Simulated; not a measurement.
# Al9Li9Si9, r2SCAN: a self-consistent calculation at fixed positions

Program: an electronic-structure code (development build), plane waves with its own PAW datasets. The cell is a slab in vacuum. It was generated, and needn't be a real material.

## Input

Lengths are in Å, energies in eV and positions fractional. Keys for the starting density, mixing and convergence are left out.

```yaml
crystal:
  lattice:
    - [4.19685, 0.0, 0.0]
    - [-2.018142, 3.732589, 0.0]
    - [0.0, 0.0, 45.68930402]
  atoms:
    - { symbol: Al, position: [0.094824, 0.888657, 0.18603917] }
    - { symbol: Al, position: [0.491999, 0.592495, 0.26035757] }
    - { symbol: Al, position: [0.847208, 0.260129, 0.33224803] }
    - { symbol: Al, position: [0.286636, 0.003574, 0.40142396] }
    - { symbol: Al, position: [0.603515, 0.651658, 0.48179621] }
    - { symbol: Al, position: [0.980692, 0.260966, 0.55811268] }
    - { symbol: Al, position: [0.394915, 0.029598, 0.63337004] }
    - { symbol: Al, position: [0.780302, 0.681841, 0.70371189] }
    - { symbol: Al, position: [0.120728, 0.34687, 0.78294136] }
    - { symbol: Li, position: [0.757335, 0.24681, 0.22217975] }
    - { symbol: Li, position: [0.146924, 0.935857, 0.29217805] }
    - { symbol: Li, position: [0.551226, 0.622602, 0.37187656] }
    - { symbol: Li, position: [0.919877, 0.282253, 0.44282005] }
    - { symbol: Li, position: [0.315489, 0.963885, 0.51611405] }
    - { symbol: Li, position: [0.691984, 0.63913, 0.59400406] }
    - { symbol: Li, position: [0.093882, 0.364587, 0.66874166] }
    - { symbol: Li, position: [0.410147, 0.984809, 0.74070065] }
    - { symbol: Li, position: [0.815907, 0.663568, 0.81396084] }
    - { symbol: Si, position: [0.409091, 0.554546, 0.20137224] }
    - { symbol: Si, position: [0.831436, 0.247596, 0.27938685] }
    - { symbol: Si, position: [0.23581, 0.968712, 0.35421345] }
    - { symbol: Si, position: [0.556194, 0.60326, 0.42591967] }
    - { symbol: Si, position: [0.947334, 0.287649, 0.50170036] }
    - { symbol: Si, position: [0.335427, 0.946625, 0.57454936] }
    - { symbol: Si, position: [0.723181, 0.677581, 0.64628407] }
    - { symbol: Si, position: [0.085442, 0.360062, 0.72358934] }
    - { symbol: Si, position: [0.43359, 0.015674, 0.79985331] }
kpoints:
  mp_grid: { grid: [5, 5, 1], shift: [0.0, 0.0, 0.0] }
magnetization:
  spin_polarized: false
scf:
  occupations: { method: fermi_dirac }
  lower_state_search: "off"
hamiltonian:
  pseudopotentials: { kind: paw }
  xc: r2scan
efield:
  axis: 3
  dipole_correction: true
  amplitude: 0.175
basis:
  ecutwfc: 500
```

## Result

- Free energy: -12463.7800 eV per cell, -461.6215 eV per atom (its zero depends on the PAW datasets)
- Energy extrapolated to zero smearing: -12463.6864 eV per cell
- Valence electrons: 90
- k-points at the start of the run: 13
- Spin: not polarised

Electrons near each atom are the smooth valence density's integral over a sphere (radii in Å: Al 1.40, Li 1.40, Si 1.40). The spheres may overlap, only waves up to 11 Å⁻¹ are summed, and the values aren't ionic charges.

| Atom | Electrons |
|---|---|
| Al 1 | 1.94 |
| Al 2 | 1.99 |
| Al 3 | 2.06 |
| Al 4 | 2.24 |
| Al 5 | 2.02 |
| Al 6 | 2.06 |
| Al 7 | 2.07 |
| Al 8 | 2.02 |
| Al 9 | 2.02 |
| Li 10 | 2.82 |
| Li 11 | 2.92 |
| Li 12 | 2.97 |
| Li 13 | 2.82 |
| Li 14 | 2.90 |
| Li 15 | 2.93 |
| Li 16 | 2.88 |
| Li 17 | 2.84 |
| Li 18 | 2.78 |
| Si 19 | 3.34 |
| Si 20 | 3.49 |
| Si 21 | 3.58 |
| Si 22 | 3.38 |
| Si 23 | 3.40 |
| Si 24 | 3.40 |
| Si 25 | 3.47 |
| Si 26 | 3.38 |
| Si 27 | 3.34 |

Long-wave Fourier components of the smooth valence density, as its integral over the cell times exp(-iG·r), in electrons:

| h k l | d, Å | Re | Im |
|---|---|---|---|
| 0 0 1 | 45.689 | -36.8 | 0.00 |
| 0 0 2 | 22.845 | -18.8 | 0.33 |
| 0 0 3 | 15.230 | -0.04 | 0.01 |
| 0 0 4 | 11.422 | 8.35 | -0.32 |
| 0 0 5 | 9.138 | 8.30 | -0.47 |
| 0 0 6 | 7.615 | 0.49 | -0.09 |
| 0 0 7 | 6.527 | -5.57 | 1.62 |
| 0 0 8 | 5.711 | -4.68 | -0.35 |
| 0 0 9 | 5.077 | -2.59 | -0.62 |
| 0 0 10 | 4.569 | 6.53 | -0.10 |
| 0 0 11 | 4.154 | 6.06 | -1.94 |
| 0 0 12 | 3.807 | -0.70 | -0.03 |
| 0 1 0 | 3.733 | 0.40 | -0.45 |
| 0 1 1 | 3.720 | -2.49 | -0.06 |

This state isn't known to be the ground state.
